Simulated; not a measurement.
# AsGa, PBE with spin-orbit coupling: a self-consistent calculation at fixed positions

Program: an electronic-structure code (development build), plane waves with its own PAW datasets. The cell is a known structure type with other elements put in, at an estimated volume. It was generated, and needn't be a real material.

## Input

Lengths are in Å, energies in eV and positions fractional. Keys for the starting density, mixing and convergence are left out.

```yaml
crystal:
  lattice:
    - [0.0, 3.7227, 0.0]
    - [3.7227, 0.0, 0.0]
    - [1.86135, 1.86135, -2.922044]
  atoms:
    - { symbol: As, position: [0.414, 0.414, 0.172] }
    - { symbol: Ga, position: [0.0, 0.0, 0.0] }
kpoints:
  mp_grid: { grid: [6, 6, 6], shift: [0.0, 0.0, 0.0] }
magnetization:
  noncollinear: true
  spin_orbit: true
scf:
  occupations: { method: gaussian, width: 0.1921 }
hamiltonian:
  pseudopotentials: { kind: paw_fr }
  xc: pbe
basis:
  ecutwfc: 420
```

## Result

- Free energy: -8639.4524 eV per cell, -4319.7262 eV per atom (its zero depends on the PAW datasets)
- Energy extrapolated to zero smearing: -8639.4448 eV per cell
- Valence electrons: 28
- k-points at the start of the run: 216 (the crystal's symmetry wasn't imposed)
- Spin: spinor wavefunctions, with every site's spin moment under 0.01 μB

Electrons near each atom are the smooth valence density's integral over a sphere (radii in Å: As 1.40, Ga 1.40). The spheres may overlap, only waves up to 11 Å⁻¹ are summed, and the values aren't ionic charges.

| Atom | Electrons |
|---|---|
| As 1 | 14.07 |
| Ga 2 | 12.00 |

Long-wave Fourier components of the smooth valence density, as its integral over the cell times exp(-iG·r), in electrons:

| h k l | d, Å | Re | Im |
|---|---|---|---|
| 0 1 0 | 3.140 | 0.39 | -5.35 |
| 0 1 1 | 3.140 | 0.39 | 5.35 |
| 1 0 0 | 3.140 | 0.39 | -5.35 |
| 1 0 1 | 3.140 | 0.39 | 5.35 |
| 0 0 1 | 2.922 | 13.5 | -8.67 |
| 1 1 1 | 2.632 | 17.5 | 0.00 |
| 1 -1 0 | 2.632 | 17.5 | 0.00 |
| 1 1 0 | 1.956 | 10.1 | 6.11 |
| 1 1 2 | 1.956 | 10.1 | -6.11 |
| 1 -1 1 | 1.956 | 10.1 | -6.11 |
| 1 -1 -1 | 1.956 | 10.1 | 6.11 |
| 0 2 1 | 1.861 | 13.2 | 0.00 |
| 2 0 1 | 1.861 | 13.2 | 0.00 |
| 0 1 2 | 1.726 | 6.41 | 6.02 |

This state isn't known to be the ground state.
